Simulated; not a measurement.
# PtP2, r2SCAN: a self-consistent calculation at fixed positions

Program: an electronic-structure code (development build), plane waves with its own PAW datasets. The system is an isolated atom, molecule or cluster in a periodic box.

## Input

Lengths are in Å, energies in eV and positions fractional. Keys for the starting density, mixing and convergence are left out.

```yaml
crystal:
  lattice:
    - [12.540847, 0.0, 0.0]
    - [0.0, 12.540847, 0.0]
    - [0.0, 0.0, 12.540847]
  atoms:
    - { symbol: Pt, position: [0.5, 0.5, 0.5] }
    - { symbol: P, position: [0.385937329, 0.385937329, 0.404806609] }
    - { symbol: P, position: [0.614062671, 0.614062671, 0.595193391] }
kpoints:
  mp_grid: { grid: [1, 1, 1], shift: [0.0, 0.0, 0.0] }
magnetization:
  spin_polarized: false
scf:
  occupations: { method: gaussian, width: 0.0597 }
  lower_state_search: "off"
hamiltonian:
  pseudopotentials: { kind: paw }
  xc: r2scan
basis:
  ecutwfc: 500
```

## Result

- Free energy: -14047.1302 eV per cell, -4682.3767 eV per atom (its zero depends on the PAW datasets)
- Energy extrapolated to zero smearing: -14047.0951 eV per cell
- Valence electrons: 28
- k-points at the start of the run: 1
- Spin: not polarised

Electrons near each atom are the smooth valence density's integral over a sphere (radii in Å: Pt 1.40, P 1.39). The spheres may overlap, only waves up to 11 Å⁻¹ are summed, and the values aren't ionic charges.

| Atom | Electrons |
|---|---|
| Pt 1 | 16.81 |
| P 2 | 3.98 |
| P 3 | 3.98 |

Long-wave Fourier components of the smooth valence density, as its integral over the cell times exp(-iG·r), in electrons:

| h k l | d, Å | Re | Im |
|---|---|---|---|
| 0 0 1 | 12.541 | -25.2 | 0.00 |
| 0 1 0 | 12.541 | -24.5 | 0.00 |
| 1 0 0 | 12.541 | -24.5 | 0.00 |
| 0 1 1 | 8.868 | 19.2 | 0.00 |
| 0 1 -1 | 8.868 | 25.6 | 0.00 |
| 1 0 1 | 8.868 | 19.2 | 0.00 |
| 1 0 -1 | 8.868 | 25.6 | 0.00 |
| 1 1 0 | 8.868 | 18.2 | 0.00 |
| 1 -1 0 | 8.868 | 25.7 | 0.00 |
| 1 1 1 | 7.240 | -13.0 | 0.00 |
| 1 1 -1 | 7.240 | -21.9 | 0.00 |
| 1 -1 1 | 7.240 | -23.2 | 0.00 |
| 1 -1 -1 | 7.240 | -23.2 | 0.00 |
| 0 0 2 | 6.270 | 18.7 | 0.00 |

This state isn't known to be the ground state.
